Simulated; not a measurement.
# Au2Yb2Sb2, PBE: a self-consistent calculation at fixed positions

Program: an electronic-structure code (development build), plane waves with its own PAW datasets. The cell matches entry 1510288 of the Crystallography Open Database, at 0.996 times its volume per atom.

## Input

Lengths are in Å, energies in eV and positions fractional. Keys for the starting density, mixing and convergence are left out.

```yaml
crystal:
  lattice:
    - [4.63057721, 0.0, 0.0]
    - [-2.3152886, 4.01020128, 0.0]
    - [0.0, 0.0, 7.71752883]
  atoms:
    - { symbol: Au, position: [0.3333, 0.6667, 0.0462] }
    - { symbol: Au, position: [0.6666, 0.3333, 0.5462] }
    - { symbol: Yb, position: [0.0, 0.0, 0.25] }
    - { symbol: Yb, position: [0.0, 0.0, 0.75] }
    - { symbol: Sb, position: [0.3333, 0.6667, 0.4733] }
    - { symbol: Sb, position: [0.6666, 0.3333, 0.9733] }
kpoints:
  mp_grid: { grid: [5, 5, 3], shift: [0.0, 0.0, 0.5] }
magnetization:
  spin_polarized: true
scf:
  occupations: { method: cold, width: 0.0215 }
hamiltonian:
  pseudopotentials: { kind: paw }
  xc: pbe
basis:
  ecutwfc: 420
```

## Result

- Free energy: -66862.2402 eV per cell, -11143.7067 eV per atom (its zero depends on the PAW datasets)
- Energy extrapolated to zero smearing: -66862.2400 eV per cell
- Valence electrons: 116
- k-points at the start of the run: 24
- Spin: collinear
- Total spin moment of the cell: about 0.1 μB

Electrons near each atom are the smooth valence density's integral over a sphere (radii in Å: Au 1.40, Yb 1.40, Sb 1.40). The spheres may overlap, only waves up to 11 Å⁻¹ are summed, and the values aren't ionic charges. The spin moments are the program's own, from other spheres that don't overlap.

| Atom | Electrons | Spin moment, μB |
|---|---|---|
| Au 1 | 17.94 | 0.01 |
| Au 2 | 17.94 | 0.01 |
| Yb 3 | 22.05 | 0.01 |
| Yb 4 | 22.05 | 0.01 |
| Sb 5 | 13.25 | 0.00 |
| Sb 6 | 13.25 | 0.00 |

Long-wave Fourier components of the smooth valence density, as its integral over the cell times exp(-iG·r), in electrons:

| h k l | d, Å | Re | Im |
|---|---|---|---|
| 0 1 0 | 4.010 | 12.6 | 0.00 |
| 1 0 0 | 4.010 | 12.6 | -0.01 |
| 1 -1 0 | 4.010 | 12.6 | -0.01 |
| 0 0 2 | 3.859 | 6.17 | -8.41 |
| 0 1 1 | 3.558 | 9.58 | 4.92 |
| 0 1 -1 | 3.558 | -9.58 | 4.92 |
| 1 0 1 | 3.558 | -9.58 | -4.92 |
| 1 0 -1 | 3.558 | 9.58 | -4.92 |
| 1 -1 1 | 3.558 | 9.58 | 4.92 |
| 1 -1 -1 | 3.558 | -9.58 | 4.92 |
| 0 1 2 | 2.781 | -48.3 | 3.19 |
| 0 1 -2 | 2.781 | -48.3 | -3.19 |
| 1 0 2 | 2.781 | -48.3 | 3.19 |
| 1 0 -2 | 2.781 | -48.3 | -3.20 |

This state isn't known to be the ground state.
